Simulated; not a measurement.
# Cu2Ge2Te2, r2SCANh: a self-consistent calculation at fixed positions

Program: an electronic-structure code (development build), plane waves with its own PAW datasets. The cell is a known structure type with other elements put in, then strained and with its atoms displaced. It was generated, and needn't be a real material.

## Input

Lengths are in Å, energies in eV and positions fractional. Keys for the starting density, mixing and convergence are left out.

```yaml
crystal:
  lattice:
    - [2.10152, 3.570913, 0.004762]
    - [-2.062183, 3.548202, -0.040634]
    - [0.101276, -0.046204, 9.014419]
  atoms:
    - { symbol: Cu, position: [0.357409, 0.293735, 0.765897], spin: 1.0 }
    - { symbol: Cu, position: [0.686307, 0.625998, 0.230004], spin: -1.0 }
    - { symbol: Ge, position: [0.994619, 0.01795, 0.004858] }
    - { symbol: Ge, position: [0.97509, 0.004115, 0.502408] }
    - { symbol: Te, position: [0.332213, 0.319585, 0.251742] }
    - { symbol: Te, position: [0.652937, 0.66527, 0.767381] }
kpoints:
  mp_grid: { grid: [3, 3, 1], shift: [0, 0, 0] }
magnetization:
  spin_polarized: true
scf:
  occupations: { method: fermi_dirac }
hamiltonian:
  pseudopotentials: { kind: paw }
  xc: r2scanh
basis:
  ecutwfc: 500
```

## Result

The hybrid ran on the mesh above. Its free energy and density were then corrected to a 5×5×2 mesh, by adding the change that an r2SCAN run showed between the two meshes.

- Free energy: -35852.0183 eV per cell, -5975.3364 eV per atom (its zero depends on the PAW datasets)
- Valence electrons: 98
- k-points at the start of the run: 5
- Spin: collinear
- Total spin moment of the cell: about -0.2 μB

Electrons near each atom are the smooth valence density's integral over a sphere (radii in Å: Cu 1.40, Ge 1.40, Te 1.40). The spheres may overlap, only waves up to 11 Å⁻¹ are summed, and the values aren't ionic charges. The spin moments are the program's own, from other spheres that don't overlap.

| Atom | Electrons | Spin moment, μB |
|---|---|---|
| Cu 1 | 18.95 | -0.02 |
| Cu 2 | 18.89 | -0.02 |
| Ge 3 | 12.46 | -0.10 |
| Ge 4 | 12.37 | -0.22 |
| Te 5 | 14.31 | -0.02 |
| Te 6 | 14.34 | -0.02 |

Long-wave Fourier components of the smooth valence density, as its integral over the cell times exp(-iG·r), in electrons:

| h k l | d, Å | Re | Im |
|---|---|---|---|
| 0 0 1 | 9.012 | 5.58 | -0.24 |
| 0 0 2 | 4.506 | -33.8 | 1.03 |
| 1 0 0 | 3.611 | -6.58 | 3.66 |
| 0 1 0 | 3.576 | -4.40 | -5.85 |
| 1 1 0 | 3.559 | -4.96 | -2.21 |
| 1 0 1 | 3.368 | 6.38 | -4.19 |
| 0 1 -1 | 3.352 | -9.66 | -5.48 |
| 1 0 -1 | 3.336 | -10.7 | 4.89 |
| 1 1 -1 | 3.322 | 6.90 | -2.21 |
| 1 1 1 | 3.299 | -10.8 | -5.26 |
| 0 1 1 | 3.297 | 5.06 | 5.62 |
| 0 0 3 | 3.004 | -12.4 | -0.33 |
| 1 0 2 | 2.837 | 46.0 | -1.89 |
| 0 1 -2 | 2.835 | 36.4 | 3.10 |

This state isn't known to be the ground state.
